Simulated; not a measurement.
# HoZn5, r2SCAN: a self-consistent calculation at fixed positions

Program: an electronic-structure code (development build), plane waves with its own PAW datasets. The cell is a known structure type with other elements put in, then strained and with its atoms displaced. It was generated, and needn't be a real material.

## Input

Lengths are in Å, energies in eV and positions fractional. Keys for the starting density, mixing and convergence are left out.

```yaml
crystal:
  lattice:
    - [2.724773, 4.796443, -0.093173]
    - [-2.663514, 4.761074, -0.119507]
    - [0.02069, -0.096472, 4.232636]
  atoms:
    - { symbol: Ho, position: [0.004992, 0.997873, 0.013067] }
    - { symbol: Zn, position: [0.502903, 0.502888, 0.501804] }
    - { symbol: Zn, position: [0.496063, 0.003357, 0.498716] }
    - { symbol: Zn, position: [0.999349, 0.512619, 0.499715] }
    - { symbol: Zn, position: [0.338768, 0.327869, 0.001106] }
    - { symbol: Zn, position: [0.656852, 0.669336, 0.007444] }
kpoints:
  mp_grid: { grid: [4, 4, 4], shift: [0.5, 0.0, 0.0] }
magnetization:
  spin_polarized: false
scf:
  occupations: { method: fermi_dirac, width: 0.1253 }
  lower_state_search: standard
hamiltonian:
  pseudopotentials: { kind: paw }
  xc: r2scan
basis:
  ecutwfc: 500
```

## Result

- Free energy: -27958.1659 eV per cell, -4659.6943 eV per atom (its zero depends on the PAW datasets)
- Energy extrapolated to zero smearing: -27957.8779 eV per cell
- Valence electrons: 81
- k-points at the start of the run: 32
- Spin: not polarised

Electrons near each atom are the smooth valence density's integral over a sphere (radii in Å: Ho 1.40, Zn 1.40). The spheres may overlap, only waves up to 11 Å⁻¹ are summed, and the values aren't ionic charges.

| Atom | Electrons |
|---|---|
| Ho 1 | 18.78 |
| Zn 2 | 11.34 |
| Zn 3 | 11.38 |
| Zn 4 | 11.33 |
| Zn 5 | 11.38 |
| Zn 6 | 11.39 |

Long-wave Fourier components of the smooth valence density, as its integral over the cell times exp(-iG·r), in electrons:

| h k l | d, Å | Re | Im |
|---|---|---|---|
| 1 1 0 | 4.775 | -2.98 | -0.17 |
| 1 0 0 | 4.719 | -4.23 | -0.72 |
| 0 1 0 | 4.666 | -2.92 | 0.93 |
| 0 0 1 | 4.229 | 6.32 | -1.86 |
| 1 1 -1 | 3.239 | 14.8 | 0.00 |
| 0 1 -1 | 3.183 | 14.0 | 0.52 |
| 1 0 -1 | 3.171 | 13.0 | 0.38 |
| 1 0 1 | 3.129 | 13.4 | -1.48 |
| 1 1 1 | 3.097 | 13.8 | -1.47 |
| 0 1 1 | 3.087 | 14.4 | -1.61 |
| 2 1 0 | 2.757 | 20.7 | 1.20 |
| 1 2 0 | 2.725 | 20.5 | -0.20 |
| 1 -1 0 | 2.694 | 20.4 | -1.51 |
| 2 2 0 | 2.387 | 25.2 | -2.33 |

This state isn't known to be the ground state.
